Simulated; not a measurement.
# Sc, r2SCAN: a self-consistent calculation at fixed positions

Program: an electronic-structure code (development build), plane waves with its own PAW datasets. The cell matches entry 1534875 of the Crystallography Open Database, at 1.030 times its volume per atom.

## Input

Lengths are in Å, energies in eV and positions fractional. Keys for the starting density, mixing and convergence are left out.

```yaml
crystal:
  lattice:
    - [0.0, 2.282323, 2.282323]
    - [2.282323, 0.0, 2.282323]
    - [2.282323, 2.282323, 0.0]
  atoms:
    - { symbol: Sc, position: [0.0, 0.0, 0.0] }
kpoints:
  mp_grid: { grid: [7, 7, 7], shift: [0.0, 0.0, 0.0] }
magnetization:
  spin_polarized: false
scf:
  occupations: { method: tetrahedron }
  lower_state_search: "off"
hamiltonian:
  pseudopotentials: { kind: paw }
  xc: r2scan
basis:
  ecutwfc: 500
```

## Result

- Free energy: -2140.5008 eV per cell, -2140.5008 eV per atom (its zero depends on the PAW datasets)
- Valence electrons: 11
- k-points at the start of the run: 20
- Spin: not polarised

Electrons near each atom are the smooth valence density's integral over a sphere (radii in Å: Sc 1.40). The spheres may overlap, only waves up to 11 Å⁻¹ are summed, and the values aren't ionic charges.

| Atom | Electrons |
|---|---|
| Sc 1 | 9.49 |

Long-wave Fourier components of the smooth valence density, as its integral over the cell times exp(-iG·r), in electrons:

| h k l | d, Å | Re | Im |
|---|---|---|---|
| 0 1 0 | 2.635 | 5.54 | 0.00 |
| 1 0 0 | 2.635 | 5.54 | 0.00 |
| 1 1 1 | 2.635 | 5.54 | 0.00 |
| 0 0 1 | 2.635 | 5.54 | 0.00 |
| 0 1 1 | 2.282 | 4.84 | 0.00 |
| 1 0 1 | 2.282 | 4.84 | 0.00 |
| 1 1 0 | 2.282 | 4.84 | 0.00 |
| 1 -1 0 | 1.614 | 2.87 | 0.00 |
| 1 2 1 | 1.614 | 2.87 | 0.00 |
| 2 1 1 | 1.614 | 2.87 | 0.00 |
| 0 1 -1 | 1.614 | 2.87 | 0.00 |
| 1 0 -1 | 1.614 | 2.87 | 0.00 |
| 1 1 2 | 1.614 | 2.87 | 0.00 |
| 0 2 1 | 1.376 | 1.89 | 0.00 |

This state isn't known to be the ground state.
